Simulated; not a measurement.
# PtO2, PBE: a self-consistent calculation at fixed positions

Program: an electronic-structure code (development build), plane waves with its own PAW datasets. The system is an isolated atom, molecule or cluster in a periodic box.

## Input

Lengths are in Å, energies in eV and positions fractional. Keys for the starting density, mixing and convergence are left out.

```yaml
crystal:
  lattice:
    - [8.348395, 0.0, 0.0]
    - [0.0, 7.840915, 0.0]
    - [0.0, 0.0, 10.354605]
  atoms:
    - { symbol: Pt, position: [0.573441155, 0.488239949, 0.477530972], spin: 0.3333 }
    - { symbol: O, position: [0.472414208, 0.53214042, 0.643439674], spin: 0.3333 }
    - { symbol: O, position: [0.426558845, 0.46785958, 0.356560326], spin: 0.3333 }
kpoints:
  mp_grid: { grid: [1, 1, 1], shift: [0.0, 0.0, 0.0] }
magnetization:
  spin_polarized: true
scf:
  occupations: { method: gaussian, width: 0.0205 }
hamiltonian:
  pseudopotentials: { kind: paw }
  xc: pbe
basis:
  ecutwfc: 420
total_charge: 1
```

## Result

- Free energy: -13642.5995 eV per cell, -4547.5332 eV per atom (its zero depends on the PAW datasets)
- Energy extrapolated to zero smearing: -13642.5995 eV per cell
- Valence electrons: 29
- k-points at the start of the run: 1
- Spin: collinear
- Total spin moment of the cell: about 3.0 μB

Electrons near each atom are the smooth valence density's integral over a sphere (radii in Å: Pt 1.40, O 0.95). The spheres may overlap, only waves up to 11 Å⁻¹ are summed, and the values aren't ionic charges. The spin moments are the program's own, from other spheres that don't overlap.

| Atom | Electrons | Spin moment, μB |
|---|---|---|
| Pt 1 | 16.96 | 0.54 |
| O 2 | 5.21 | 0.93 |
| O 3 | 5.40 | 0.73 |

Long-wave Fourier components of the smooth valence density, as its integral over the cell times exp(-iG·r), in electrons:

| h k l | d, Å | Re | Im |
|---|---|---|---|
| 0 0 1 | 10.355 | -23.4 | -2.30 |
| 1 0 0 | 8.348 | -25.1 | 3.49 |
| 0 1 0 | 7.841 | -26.8 | -1.16 |
| 1 0 1 | 6.499 | 19.9 | -2.96 |
| 1 0 -1 | 6.499 | 20.4 | -6.09 |
| 0 1 1 | 6.251 | 19.8 | 3.24 |
| 0 1 -1 | 6.251 | 23.6 | -1.03 |
| 1 1 0 | 5.715 | 23.5 | -2.32 |
| 1 -1 0 | 5.715 | 23.1 | -4.10 |
| 0 0 2 | 5.177 | 11.6 | 4.05 |
| 1 1 1 | 5.004 | -17.1 | 2.31 |
| 1 1 -1 | 5.004 | -20.9 | 4.30 |
| 1 -1 1 | 5.004 | -19.9 | 3.17 |
| 1 -1 -1 | 5.004 | -17.0 | 6.96 |

This state isn't known to be the ground state.
